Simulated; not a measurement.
# TiAs2Te2, r2SCAN: a self-consistent calculation at fixed positions

Program: an electronic-structure code (development build), plane waves with its own PAW datasets. The cell is a crystal's, with a point defect. It was generated, and needn't be a real material.

## Input

Lengths are in Å, energies in eV and positions fractional. Keys for the starting density, mixing and convergence are left out.

```yaml
crystal:
  lattice:
    - [-0.021206, 5.258566, -0.01772]
    - [3.582906, -0.014435, -0.004435]
    - [1.78879, 2.643661, -6.352962]
  atoms:
    - { symbol: Ti, position: [0.877303, 0.373852, 0.236264] }
    - { symbol: As, position: [0.264929, 0.043881, 0.984447] }
    - { symbol: As, position: [0.730867, 0.053865, 0.001801] }
    - { symbol: Te, position: [0.301464, 0.296252, 0.414197] }
    - { symbol: Te, position: [0.707679, 0.742422, 0.590554] }
kpoints:
  mp_grid: { grid: [4, 5, 3], shift: [0.5, 0.0, 0.5] }
magnetization:
  spin_polarized: false
scf:
  occupations: { method: fermi_dirac }
  lower_state_search: "off"
hamiltonian:
  pseudopotentials: { kind: paw }
  xc: r2scan
basis:
  ecutwfc: 500
```

## Result

- Free energy: -26223.5525 eV per cell, -5244.7105 eV per atom (its zero depends on the PAW datasets)
- Energy extrapolated to zero smearing: -26223.4856 eV per cell
- Valence electrons: 74
- k-points at the start of the run: 30
- Spin: not polarised

Electrons near each atom are the smooth valence density's integral over a sphere (radii in Å: Ti 1.40, As 1.40, Te 1.40). The spheres may overlap, only waves up to 11 Å⁻¹ are summed, and the values aren't ionic charges.

| Atom | Electrons |
|---|---|
| Ti 1 | 10.84 |
| As 2 | 13.95 |
| As 3 | 13.99 |
| Te 4 | 14.01 |
| Te 5 | 14.03 |

Long-wave Fourier components of the smooth valence density, as its integral over the cell times exp(-iG·r), in electrons:

| h k l | d, Å | Re | Im |
|---|---|---|---|
| 0 0 1 | 6.342 | 4.24 | -8.90 |
| 1 0 1 | 4.869 | -0.51 | -6.08 |
| 1 0 0 | 4.846 | -3.13 | 6.86 |
| 0 1 1 | 3.450 | 6.92 | 0.51 |
| 0 1 0 | 3.446 | 11.6 | -11.9 |
| 1 0 2 | 3.306 | 10.1 | -7.11 |
| 1 0 -1 | 3.284 | 6.76 | 5.82 |
| 0 0 2 | 3.171 | 21.8 | 0.20 |
| 1 -1 0 | 2.972 | 8.55 | 1.03 |
| 1 1 1 | 2.950 | 10.6 | -3.55 |
| 0 1 2 | 2.737 | 35.6 | -0.69 |
| 0 1 -1 | 2.730 | 33.3 | -12.7 |
| 1 -1 1 | 2.693 | -17.2 | 4.82 |
| 1 -1 -1 | 2.689 | -17.2 | -8.86 |

This state isn't known to be the ground state.
